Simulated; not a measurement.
# O10Sr2CsNb3, r2SCAN: a self-consistent calculation at fixed positions

Program: an electronic-structure code (development build), plane waves with its own PAW datasets. The cell is a known structure type with other elements put in, at an estimated volume. It was generated, and needn't be a real material.

## Input

Lengths are in Å, energies in eV and positions fractional. Keys for the starting density, mixing and convergence are left out.

```yaml
crystal:
  lattice:
    - [3.919332, 0.0, 0.0]
    - [0.0, 3.919332, 0.0]
    - [0.0, 0.0, 15.616916]
  atoms:
    - { symbol: O, position: [0.0, 0.5, 0.257] }
    - { symbol: O, position: [0.5, 0.0, 0.257] }
    - { symbol: O, position: [0.0, 0.5, 0.743] }
    - { symbol: O, position: [0.5, 0.0, 0.743] }
    - { symbol: Sr, position: [0.5, 0.5, 0.1442] }
    - { symbol: Sr, position: [0.5, 0.5, 0.8558] }
    - { symbol: O, position: [0.0, 0.0, 0.396] }
    - { symbol: O, position: [0.0, 0.0, 0.604] }
    - { symbol: Cs, position: [0.5, 0.5, 0.5] }
    - { symbol: Nb, position: [0.0, 0.0, 0.2832] }
    - { symbol: Nb, position: [0.0, 0.0, 0.7168] }
    - { symbol: O, position: [0.0, 0.0, 0.128] }
    - { symbol: O, position: [0.0, 0.0, 0.872] }
    - { symbol: O, position: [0.0, 0.5, 0.0] }
    - { symbol: O, position: [0.5, 0.0, 0.0] }
    - { symbol: Nb, position: [0.0, 0.0, 0.0] }
kpoints:
  mp_grid: { grid: [5, 5, 2], shift: [0.0, 0.0, 0.5] }
magnetization:
  spin_polarized: false
scf:
  occupations: { method: methfessel_paxton, width: 0.1119 }
  lower_state_search: "off"
hamiltonian:
  pseudopotentials: { kind: paw }
  xc: r2scan
basis:
  ecutwfc: 500
```

## Result

- Free energy: -32195.9057 eV per cell, -2012.2441 eV per atom (its zero depends on the PAW datasets)
- Energy extrapolated to zero smearing: -32195.9057 eV per cell
- Valence electrons: 128
- k-points at the start of the run: 6
- Spin: not polarised

Electrons near each atom are the smooth valence density's integral over a sphere (radii in Å: O 0.95, Sr 1.40, Cs 1.40, Nb 1.40). The spheres may overlap, only waves up to 11 Å⁻¹ are summed, and the values aren't ionic charges.

| Atom | Electrons |
|---|---|
| O 1 | 5.81 |
| O 2 | 5.81 |
| O 3 | 5.81 |
| O 4 | 5.81 |
| Sr 5 | 8.03 |
| Sr 6 | 8.03 |
| O 7 | 5.75 |
| O 8 | 5.75 |
| Cs 9 | 6.68 |
| Nb 10 | 12.16 |
| Nb 11 | 12.16 |
| O 12 | 5.73 |
| O 13 | 5.73 |
| O 14 | 5.84 |
| O 15 | 5.84 |
| Nb 16 | 12.13 |

Long-wave Fourier components of the smooth valence density, as its integral over the cell times exp(-iG·r), in electrons:

| h k l | d, Å | Re | Im |
|---|---|---|---|
| 0 0 1 | 15.617 | 20.3 | 0.00 |
| 0 0 2 | 7.809 | -15.1 | 0.00 |
| 0 0 3 | 5.206 | 12.1 | 0.00 |
| 0 1 0 | 3.919 | 29.2 | 0.00 |
| 1 0 0 | 3.919 | 29.2 | 0.00 |
| 0 0 4 | 3.904 | 24.7 | 0.00 |
| 0 1 1 | 3.801 | 0.90 | 0.00 |
| 0 1 -1 | 3.801 | 0.90 | 0.00 |
| 1 0 1 | 3.801 | 0.90 | 0.00 |
| 1 0 -1 | 3.801 | 0.90 | 0.00 |
| 0 1 2 | 3.503 | -5.35 | 0.00 |
| 0 1 -2 | 3.503 | -5.35 | 0.00 |
| 1 0 2 | 3.503 | -5.35 | 0.00 |
| 1 0 -2 | 3.503 | -5.35 | 0.00 |

This state isn't known to be the ground state.
